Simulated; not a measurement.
# LiBa2OsO6F, r2SCAN: a self-consistent calculation at fixed positions

Program: an electronic-structure code (development build), plane waves with its own PAW datasets. The cell is a crystal's, with a point defect. It was generated, and needn't be a real material.

## Input

Lengths are in Å, energies in eV and positions fractional. Keys for the starting density, mixing and convergence are left out.

```yaml
crystal:
  lattice:
    - [0.07306, 4.223885, 4.227393]
    - [4.231049, 0.072049, 4.228403]
    - [4.144383, 4.13823, 0.158715]
  atoms:
    - { symbol: Li, position: [0.518642, 0.497869, 0.492246] }
    - { symbol: Ba, position: [0.24428, 0.253116, 0.241864] }
    - { symbol: Ba, position: [0.74202, 0.758612, 0.75659] }
    - { symbol: Os, position: [0.005018, 0.990139, 0.008237] }
    - { symbol: O, position: [0.806586, 0.221993, 0.212367] }
    - { symbol: O, position: [0.231008, 0.7685, 0.228129] }
    - { symbol: O, position: [0.222909, 0.787044, 0.757148] }
    - { symbol: O, position: [0.791079, 0.212783, 0.748972] }
    - { symbol: O, position: [0.241485, 0.237645, 0.763597] }
    - { symbol: O, position: [0.768469, 0.766988, 0.230893] }
    - { symbol: F, position: [0.409732, 0.244622, 0.746358] }
kpoints:
  mp_grid: { grid: [4, 4, 4], shift: [0.0, 0.0, 0.0] }
magnetization:
  spin_polarized: false
scf:
  occupations: { method: gaussian, width: 0.0163 }
  lower_state_search: "off"
hamiltonian:
  pseudopotentials: { kind: paw }
  xc: r2scan
basis:
  ecutwfc: 500
```

## Result

- Free energy: -27744.6864 eV per cell, -2522.2442 eV per atom (its zero depends on the PAW datasets)
- Energy extrapolated to zero smearing: -27744.6857 eV per cell
- Valence electrons: 82
- k-points at the start of the run: 36
- Spin: not polarised

Electrons near each atom are the smooth valence density's integral over a sphere (radii in Å: Li 1.40, Ba 1.40, Os 1.40, O 0.95, F 0.96). The spheres may overlap, only waves up to 11 Å⁻¹ are summed, and the values aren't ionic charges.

| Atom | Electrons |
|---|---|
| Li 1 | 4.19 |
| Ba 2 | 7.38 |
| Ba 3 | 7.37 |
| Os 4 | 16.08 |
| O 5 | 5.78 |
| O 6 | 5.75 |
| O 7 | 5.72 |
| O 8 | 5.71 |
| O 9 | 7.65 |
| O 10 | 5.70 |
| F 11 | 8.25 |

Long-wave Fourier components of the smooth valence density, as its integral over the cell times exp(-iG·r), in electrons:

| h k l | d, Å | Re | Im |
|---|---|---|---|
| 1 1 1 | 4.906 | 6.93 | -3.41 |
| 0 1 0 | 4.794 | 15.4 | -5.22 |
| 1 0 0 | 4.793 | 10.5 | -3.60 |
| 0 0 1 | 4.662 | 13.5 | 5.48 |
| 0 1 1 | 4.149 | 19.6 | 1.66 |
| 1 1 0 | 4.144 | 10.1 | 3.98 |
| 1 0 1 | 4.143 | 16.4 | -6.63 |
| 1 2 1 | 2.990 | 5.76 | 6.18 |
| 2 1 1 | 2.987 | 10.7 | 3.70 |
| 1 -1 0 | 2.938 | 12.0 | -3.47 |
| 1 1 2 | 2.925 | 11.4 | -6.53 |
| 1 0 -1 | 2.877 | 6.07 | 5.18 |
| 0 1 -1 | 2.876 | 2.98 | -0.10 |
| 2 2 1 | 2.552 | 9.23 | -1.37 |

This state isn't known to be the ground state.
